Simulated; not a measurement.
# O2, PBE: a self-consistent calculation at fixed positions

Program: an electronic-structure code (development build), plane waves with its own PAW datasets. The system is an isolated atom, molecule or cluster in a periodic box.

## Input

Lengths are in Å, energies in eV and positions fractional. Keys for the starting density, mixing and convergence are left out.

```yaml
crystal:
  lattice:
    - [8.735227, 0.0, 0.0]
    - [0.0, 8.519784, 0.0]
    - [0.0, 0.0, 7.216937]
  atoms:
    - { symbol: O, position: [0.697253, 0.915157, 0.481852] }
    - { symbol: O, position: [0.59432, 0.818711, 0.558547] }
kpoints:
  mp_grid: { grid: [1, 1, 1], shift: [0.0, 0.0, 0.0] }
magnetization:
  spin_polarized: false
scf:
  occupations: { method: fermi_dirac }
  lower_state_search: "off"
hamiltonian:
  pseudopotentials: { kind: paw }
  xc: pbe
basis:
  ecutwfc: 420
```

## Result

- Free energy: -1128.7026 eV per cell, -564.3513 eV per atom (its zero depends on the PAW datasets)
- Energy extrapolated to zero smearing: -1128.5639 eV per cell
- Valence electrons: 12
- k-points at the start of the run: 1
- Spin: not polarised

Electrons near each atom are the smooth valence density's integral over a sphere (radii in Å: O 0.95). The spheres may overlap, only waves up to 11 Å⁻¹ are summed, and the values aren't ionic charges.

| Atom | Electrons |
|---|---|
| O 1 | 5.53 |
| O 2 | 5.53 |

Long-wave Fourier components of the smooth valence density, as its integral over the cell times exp(-iG·r), in electrons:

| h k l | d, Å | Re | Im |
|---|---|---|---|
| 1 0 0 | 8.735 | -6.62 | 8.62 |
| 0 1 0 | 8.520 | 7.32 | 8.10 |
| 0 0 1 | 7.217 | -10.8 | 1.38 |
| 1 1 0 | 6.099 | -8.82 | 0.71 |
| 1 -1 0 | 6.099 | 1.97 | 10.8 |
| 1 0 1 | 5.564 | 5.39 | -9.25 |
| 1 0 -1 | 5.564 | 6.39 | -6.44 |
| 0 1 1 | 5.507 | -8.12 | -6.97 |
| 0 1 -1 | 5.507 | -5.23 | -7.52 |
| 1 1 1 | 4.658 | 9.30 | -1.95 |
| 1 1 -1 | 4.658 | 6.60 | 0.31 |
| 1 -1 1 | 4.658 | -3.04 | -9.54 |
| 1 -1 -1 | 4.658 | -0.54 | -9.90 |
| 2 0 0 | 4.368 | -2.07 | -7.74 |

This state isn't known to be the ground state.
